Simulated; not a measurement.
# N2C2BH5, PBE: a self-consistent calculation at fixed positions

Program: an electronic-structure code (development build), plane waves with its own PAW datasets. The system is an isolated atom, molecule or cluster in a periodic box.

## Input

Lengths are in Å, energies in eV and positions fractional. Keys for the starting density, mixing and convergence are left out.

```yaml
crystal:
  lattice:
    - [16.930737, 0.0, 0.0]
    - [0.0, 13.140415, 0.0]
    - [0.0, 0.0, 12.945512]
  atoms:
    - { symbol: "N", position: [0.576459618, 0.518835074, 0.468329517] }
    - { symbol: C, position: [0.654380129, 0.478127728, 0.490128341] }
    - { symbol: "N", position: [0.537227087, 0.528413959, 0.562876809] }
    - { symbol: C, position: [0.4601889, 0.509803484, 0.572812921] }
    - { symbol: B, position: [0.382013316, 0.491481639, 0.57952471] }
    - { symbol: H, position: [0.586195082, 0.591589131, 0.436682619] }
    - { symbol: H, position: [0.650036157, 0.408410869, 0.527728153] }
    - { symbol: H, position: [0.681893519, 0.530786302, 0.53921627] }
    - { symbol: H, position: [0.68302098, 0.469920794, 0.414559771] }
    - { symbol: H, position: [0.31697902, 0.477219152, 0.585440229] }
kpoints:
  mp_grid: { grid: [1, 1, 1], shift: [0.0, 0.0, 0.0] }
magnetization:
  spin_polarized: false
scf:
  occupations: { method: gaussian, width: 0.0463 }
  lower_state_search: "off"
hamiltonian:
  pseudopotentials: { kind: paw }
  xc: pbe
basis:
  ecutwfc: 420
```

## Result

- Free energy: -1500.6021 eV per cell, -150.0602 eV per atom (its zero depends on the PAW datasets)
- Energy extrapolated to zero smearing: -1500.6021 eV per cell
- Valence electrons: 26
- k-points at the start of the run: 1
- Spin: not polarised

Electrons near each atom are the smooth valence density's integral over a sphere (radii in Å: N 1.02, C 1.06, B 1.15, H 0.66). The spheres may overlap, only waves up to 11 Å⁻¹ are summed, and the values aren't ionic charges.

| Atom | Electrons |
|---|---|
| N 1 | 5.51 |
| C 2 | 4.84 |
| N 3 | 5.31 |
| C 4 | 4.48 |
| B 5 | 3.42 |
| H 6 | 0.89 |
| H 7 | 0.94 |
| H 8 | 0.94 |
| H 9 | 0.87 |
| H 10 | 0.82 |

Long-wave Fourier components of the smooth valence density, as its integral over the cell times exp(-iG·r), in electrons:

| h k l | d, Å | Re | Im |
|---|---|---|---|
| 1 0 0 | 16.931 | -20.1 | 5.83 |
| 0 1 0 | 13.140 | -24.8 | 0.82 |
| 0 0 1 | 12.945 | -23.6 | 3.87 |
| 1 1 0 | 10.381 | 19.2 | -6.66 |
| 1 -1 0 | 10.381 | 19.2 | -4.25 |
| 1 0 1 | 10.284 | 20.3 | -9.24 |
| 1 0 -1 | 10.284 | 16.0 | -2.45 |
| 0 1 1 | 9.222 | 22.4 | -4.46 |
| 0 1 -1 | 9.222 | 22.6 | 3.02 |
| 2 0 0 | 8.465 | 7.57 | -7.34 |
| 1 1 1 | 8.099 | -19.3 | 9.73 |
| 1 1 -1 | 8.099 | -15.4 | 3.39 |
| 1 -1 1 | 8.099 | -19.6 | 7.80 |
| 1 -1 -1 | 8.099 | -15.1 | 1.02 |

This state isn't known to be the ground state.
